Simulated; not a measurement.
# Hg23BiLu8, r2SCAN: a self-consistent calculation at fixed positions

Program: an electronic-structure code (development build), plane waves with its own PAW datasets. The cell is a crystal's, with a point defect. It was generated, and needn't be a real material.

## Input

Lengths are in Å, energies in eV and positions fractional. Keys for the starting density, mixing and convergence are left out.

```yaml
crystal:
  lattice:
    - [7.180569, 10.640771, -0.01076]
    - [3.589448, -5.314937, -4.821502]
    - [-3.584635, 5.321431, -4.825058]
  atoms:
    - { symbol: Hg, position: [0.160081, 0.438794, 0.326456] }
    - { symbol: Hg, position: [0.146158, 0.936567, 0.838512] }
    - { symbol: Hg, position: [0.646435, 0.447839, 0.310025] }
    - { symbol: Bi, position: [0.652892, 0.936882, 0.801869] }
    - { symbol: Hg, position: [0.340805, 0.059231, 0.178135] }
    - { symbol: Hg, position: [0.347391, 0.55876, 0.690097] }
    - { symbol: Hg, position: [0.844842, 0.064393, 0.17618] }
    - { symbol: Hg, position: [0.85515, 0.576044, 0.674782] }
    - { symbol: Hg, position: [0.060473, 0.78024, 0.479232] }
    - { symbol: Hg, position: [0.06868, 0.294125, 0.969876] }
    - { symbol: Hg, position: [0.563875, 0.790135, 0.47088] }
    - { symbol: Hg, position: [0.567704, 0.282778, 0.971113] }
    - { symbol: Hg, position: [0.442646, 0.726893, 0.019092] }
    - { symbol: Hg, position: [0.437807, 0.243075, 0.524104] }
    - { symbol: Hg, position: [0.938203, 0.722031, 0.044187] }
    - { symbol: Hg, position: [0.941199, 0.213367, 0.53709] }
    - { symbol: Lu, position: [0.181898, 0.702262, 0.045646] }
    - { symbol: Lu, position: [0.180769, 0.175785, 0.557349] }
    - { symbol: Lu, position: [0.684166, 0.680641, 0.049745] }
    - { symbol: Lu, position: [0.677721, 0.179027, 0.56331] }
    - { symbol: Lu, position: [0.310053, 0.796149, 0.455212] }
    - { symbol: Lu, position: [0.31331, 0.295868, 0.928702] }
    - { symbol: Lu, position: [0.793249, 0.788799, 0.468154] }
    - { symbol: Lu, position: [0.818327, 0.317702, 0.941688] }
    - { symbol: Hg, position: [0.416016, 0.486098, 0.296808] }
    - { symbol: Hg, position: [0.427057, 0.973544, 0.803491] }
    - { symbol: Hg, position: [0.903422, 0.464548, 0.272784] }
    - { symbol: Hg, position: [0.909813, 0.953867, 0.778507] }
    - { symbol: Hg, position: [0.091098, 0.035702, 0.197152] }
    - { symbol: Hg, position: [0.095304, 0.548744, 0.714747] }
    - { symbol: Hg, position: [0.57286, 0.017615, 0.215008] }
    - { symbol: Hg, position: [0.599661, 0.529417, 0.69405] }
kpoints:
  mp_grid: { grid: [2, 3, 3], shift: [0.5, 0.0, 0.5] }
magnetization:
  spin_polarized: false
scf:
  occupations: { method: fermi_dirac }
  lower_state_search: "off"
hamiltonian:
  pseudopotentials: { kind: paw }
  xc: r2scan
basis:
  ecutwfc: 500
```

## Result

- Free energy: -448408.2631 eV per cell, -14012.7582 eV per atom (its zero depends on the PAW datasets)
- Energy extrapolated to zero smearing: -448408.0466 eV per cell
- Valence electrons: 675
- k-points at the start of the run: 9
- Spin: not polarised

Electrons near each atom are the smooth valence density's integral over a sphere (radii in Å: Hg 1.40, Bi 1.40, Lu 1.40). The spheres may overlap, only waves up to 11 Å⁻¹ are summed, and the values aren't ionic charges.

| Atom | Electrons |
|---|---|
| Hg 1 | 18.64 |
| Hg 2 | 18.74 |
| Hg 3 | 18.72 |
| Bi 4 | 13.07 |
| Hg 5 | 18.67 |
| Hg 6 | 18.70 |
| Hg 7 | 18.62 |
| Hg 8 | 18.69 |
| Hg 9 | 18.67 |
| Hg 10 | 18.66 |
| Hg 11 | 18.76 |
| Hg 12 | 18.71 |
| Hg 13 | 18.68 |
| Hg 14 | 18.68 |
| Hg 15 | 18.68 |
| Hg 16 | 18.62 |
| Lu 17 | 22.75 |
| Lu 18 | 22.72 |
| Lu 19 | 22.73 |
| Lu 20 | 22.76 |
| Lu 21 | 22.70 |
| Lu 22 | 22.71 |
| Lu 23 | 22.84 |
| Lu 24 | 22.74 |
| Hg 25 | 18.66 |
| Hg 26 | 18.70 |
| Hg 27 | 18.66 |
| Hg 28 | 18.68 |
| Hg 29 | 18.69 |
| Hg 30 | 18.67 |
| Hg 31 | 18.66 |
| Hg 32 | 18.71 |

Long-wave Fourier components of the smooth valence density, as the integral over the cell of the density times exp(-iG·r), in electrons:

| h k l | d, Å | Re | Im |
|---|---|---|---|
| 1 0 0 | 11.903 | -1.02 | -2.96 |
| 0 1 0 | 7.493 | -6.35 | 9.14 |
| 0 0 1 | 7.492 | -0.70 | 6.38 |
| 1 0 1 | 7.151 | 9.57 | 0.09 |
| 1 -1 0 | 7.141 | 5.77 | -10.4 |
| 1 -1 1 | 6.357 | -7.43 | -9.88 |
| 2 0 0 | 5.952 | -6.29 | -8.39 |
| 0 1 -1 | 5.948 | -1.94 | -4.91 |
| 1 1 0 | 5.761 | -0.47 | -6.72 |
| 1 0 -1 | 5.756 | 5.34 | -11.9 |
| 2 -1 1 | 5.319 | 4.86 | 5.19 |
| 2 0 1 | 5.314 | 1.57 | 3.60 |
| 2 -1 0 | 5.306 | 5.34 | -1.08 |
| 0 1 1 | 4.823 | 8.37 | -5.64 |

This state isn't known to be the ground state.
